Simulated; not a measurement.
# O6NdTaBa2, PBE: a self-consistent calculation at fixed positions

Program: an electronic-structure code (development build), plane waves with its own PAW datasets. The cell is a known structure type with other elements put in, then strained and with its atoms displaced. It was generated, and needn't be a real material.

## Input

Lengths are in Å, energies in eV and positions fractional. Keys for the starting density, mixing and convergence are left out.

```yaml
crystal:
  lattice:
    - [3.023789, 3.088661, 4.263344]
    - [3.016537, -3.022134, 4.22139]
    - [3.218115, 3.029426, -4.345149]
  atoms:
    - { symbol: O, position: [0.295615, 0.968336, 0.170624] }
    - { symbol: O, position: [0.229538, 0.527636, 0.803646] }
    - { symbol: O, position: [0.717063, 0.048557, 0.790316] }
    - { symbol: O, position: [0.749047, 0.500027, 0.200916] }
    - { symbol: Nd, position: [0.985537, 0.494657, 0.523699] }
    - { symbol: O, position: [0.267201, 0.542, 0.291865] }
    - { symbol: O, position: [0.700894, 0.496428, 0.74377] }
    - { symbol: Ta, position: [0.536256, 0.470302, 0.990396] }
    - { symbol: Ba, position: [0.719485, 0.020229, 0.242573] }
    - { symbol: Ba, position: [0.242182, 0.999444, 0.760318] }
kpoints:
  mp_grid: { grid: [4, 4, 4], shift: [0.5, 0.5, 0.5] }
magnetization:
  spin_polarized: false
scf:
  occupations: { method: fermi_dirac }
  lower_state_search: "off"
hamiltonian:
  pseudopotentials: { kind: paw }
  xc: pbe
basis:
  ecutwfc: 420
```

## Result

- Free energy: -32580.0533 eV per cell, -3258.0053 eV per atom (its zero depends on the PAW datasets)
- Energy extrapolated to zero smearing: -32579.7198 eV per cell
- Valence electrons: 83
- k-points at the start of the run: 32
- Spin: not polarised

Electrons near each atom are the smooth valence density's integral over a sphere (radii in Å: O 0.95, Nd 1.40, Ta 1.40, Ba 1.40). The spheres may overlap, only waves up to 11 Å⁻¹ are summed, and the values aren't ionic charges.

| Atom | Electrons |
|---|---|
| O 1 | 5.64 |
| O 2 | 5.64 |
| O 3 | 5.77 |
| O 4 | 5.75 |
| Nd 5 | 11.68 |
| O 6 | 5.61 |
| O 7 | 5.78 |
| Ta 8 | 12.03 |
| Ba 9 | 7.35 |
| Ba 10 | 7.36 |

Long-wave Fourier components of the smooth valence density, as its integral over the cell times exp(-iG·r), in electrons:

| h k l | d, Å | Re | Im |
|---|---|---|---|
| 0 0 1 | 5.151 | 6.22 | 2.66 |
| 1 0 0 | 5.014 | -4.43 | 2.65 |
| 0 1 -1 | 4.949 | 0.93 | 0.57 |
| 1 1 0 | 4.947 | 3.58 | -1.69 |
| 1 0 1 | 4.369 | -17.2 | 3.10 |
| 0 1 0 | 4.356 | -17.6 | -0.98 |
| 1 1 -1 | 4.301 | 16.0 | -2.33 |
| 1 0 -1 | 3.123 | -12.4 | -0.67 |
| 1 1 1 | 3.115 | 11.5 | -0.74 |
| 0 1 -2 | 3.096 | -11.1 | 0.54 |
| 1 -1 1 | 3.055 | 10.6 | -3.26 |
| 2 1 0 | 3.035 | -11.6 | 1.34 |
| 1 2 -1 | 3.002 | -11.1 | -4.47 |
| 0 1 1 | 2.673 | 4.13 | -1.99 |

This state isn't known to be the ground state.
